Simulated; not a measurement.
# AuI, a composed functional: a self-consistent calculation at fixed positions

Program: an electronic-structure code (development build), plane waves with its own PAW datasets. The cell is a known structure type with other elements put in, at an estimated volume. It was generated, and needn't be a real material.

## Input

Lengths are in Å, energies in eV and positions fractional. Keys for the starting density, mixing and convergence are left out.

```yaml
crystal:
  lattice:
    - [0.0, 3.2397, 3.2397]
    - [3.2397, 0.0, 3.2397]
    - [3.2397, 3.2397, 0.0]
  atoms:
    - { symbol: Au, position: [0.0, 0.0, 0.0] }
    - { symbol: I, position: [0.5, 0.5, 0.5] }
kpoints:
  mp_grid: { grid: [5, 5, 5], shift: [0.0, 0.0, 0.0] }
magnetization:
  spin_polarized: false
scf:
  occupations: { method: fermi_dirac }
  lower_state_search: "off"
hamiltonian:
  pseudopotentials: { kind: paw }
  xc: { exchange: pbe, correlation: lyp }
basis:
  ecutwfc: 420
```

## Result

- Free energy: -20643.3284 eV per cell, -10321.6642 eV per atom (its zero depends on the PAW datasets)
- Energy extrapolated to zero smearing: -20643.3103 eV per cell
- Valence electrons: 36
- k-points at the start of the run: 10
- Spin: not polarised

Electrons near each atom are the smooth valence density's integral over a sphere (radii in Å: Au 1.40, I 1.40). The spheres may overlap, only waves up to 11 Å⁻¹ are summed, and the values aren't ionic charges.

| Atom | Electrons |
|---|---|
| Au 1 | 17.55 |
| I 2 | 14.97 |

Long-wave Fourier components of the smooth valence density, as the integral over the cell of the density times exp(-iG·r), in electrons:

| h k l | d, Å | Re | Im |
|---|---|---|---|
| 0 0 1 | 3.741 | 1.91 | 0.00 |
| 0 1 0 | 3.741 | 1.91 | 0.00 |
| 1 0 0 | 3.741 | 1.91 | 0.00 |
| 1 1 1 | 3.741 | 1.91 | 0.00 |
| 0 1 1 | 3.240 | 23.2 | 0.00 |
| 1 0 1 | 3.240 | 23.2 | 0.00 |
| 1 1 0 | 3.240 | 23.2 | 0.00 |
| 0 1 -1 | 2.291 | 16.4 | 0.00 |
| 1 0 -1 | 2.291 | 16.4 | 0.00 |
| 1 1 2 | 2.291 | 16.4 | 0.00 |
| 1 2 1 | 2.291 | 16.4 | 0.00 |
| 1 -1 0 | 2.291 | 16.4 | 0.00 |
| 2 1 1 | 2.291 | 16.4 | 0.00 |
| 0 1 2 | 1.954 | 0.57 | 0.00 |

This state isn't known to be the ground state.
